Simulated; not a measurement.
# K2Se4Zn, PBE0: a self-consistent calculation at fixed positions

Program: an electronic-structure code (development build), plane waves with its own PAW datasets. The cell is a known structure type with other elements put in, then strained and with its atoms displaced. It was generated, and needn't be a real material.

## Input

Lengths are in Å, energies in eV and positions fractional. Keys for the starting density, mixing and convergence are left out.

```yaml
crystal:
  lattice:
    - [-0.054827, 4.746422, -0.060898]
    - [4.797833, -0.054827, -0.049793]
    - [2.45193, 2.44416, -7.577559]
  atoms:
    - { symbol: K, position: [0.400206, 0.359024, 0.285951] }
    - { symbol: K, position: [0.700607, 0.640206, 0.682756] }
    - { symbol: Se, position: [0.999383, 0.515822, 0.016739] }
    - { symbol: Se, position: [0.481668, 0.030058, 0.99946] }
    - { symbol: Zn, position: [0.00341, 0.022285, 0.995937] }
    - { symbol: Se, position: [0.142167, 0.196869, 0.699403] }
    - { symbol: Se, position: [0.808384, 0.853965, 0.338925] }
kpoints:
  mp_grid: { grid: [2, 2, 1], shift: [0, 0, 0] }
magnetization:
  spin_polarized: false
scf:
  occupations: { method: fermi_dirac }
hamiltonian:
  pseudopotentials: { kind: paw }
  xc: pbe0
basis:
  ecutwfc: 420
```

## Result

The hybrid ran on the mesh above. Its free energy and density were then corrected to a 4×4×3 mesh, by adding the change that a PBE run showed between the two meshes.

- Free energy: -28278.7100 eV per cell, -4039.8157 eV per atom (its zero depends on the PAW datasets)
- Valence electrons: 94
- k-points at the start of the run: 4
- Spin: not polarised

Electrons near each atom are the smooth valence density's integral over a sphere (radii in Å: K 1.40, Se 1.40, Zn 1.40). The spheres may overlap, only waves up to 11 Å⁻¹ are summed, and the values aren't ionic charges.

| Atom | Electrons |
|---|---|
| K 1 | 7.92 |
| K 2 | 7.95 |
| Se 3 | 14.98 |
| Se 4 | 14.96 |
| Zn 5 | 11.91 |
| Se 6 | 15.00 |
| Se 7 | 14.90 |

Long-wave Fourier components of the smooth valence density, as its integral over the cell times exp(-iG·r), in electrons:

| h k l | d, Å | Re | Im |
|---|---|---|---|
| 0 0 1 | 7.519 | 23.2 | -0.22 |
| 0 1 1 | 4.598 | 18.1 | -6.00 |
| 1 0 1 | 4.559 | 17.7 | -0.63 |
| 0 1 0 | 4.541 | 13.6 | -4.59 |
| 1 0 0 | 4.491 | 15.7 | 2.79 |
| 0 0 2 | 3.760 | 8.78 | -0.03 |
| 0 1 2 | 3.503 | -1.25 | 12.0 |
| 1 0 2 | 3.492 | -3.76 | -2.90 |
| 0 1 -1 | 3.429 | -4.61 | -3.90 |
| 1 -1 0 | 3.413 | 18.9 | 0.07 |
| 1 0 -1 | 3.401 | -3.86 | -11.2 |
| 1 1 1 | 3.334 | 19.3 | -3.28 |
| 1 -1 1 | 3.112 | -25.7 | -3.44 |
| 1 -1 -1 | 3.104 | -24.4 | -6.96 |

This state isn't known to be the ground state.
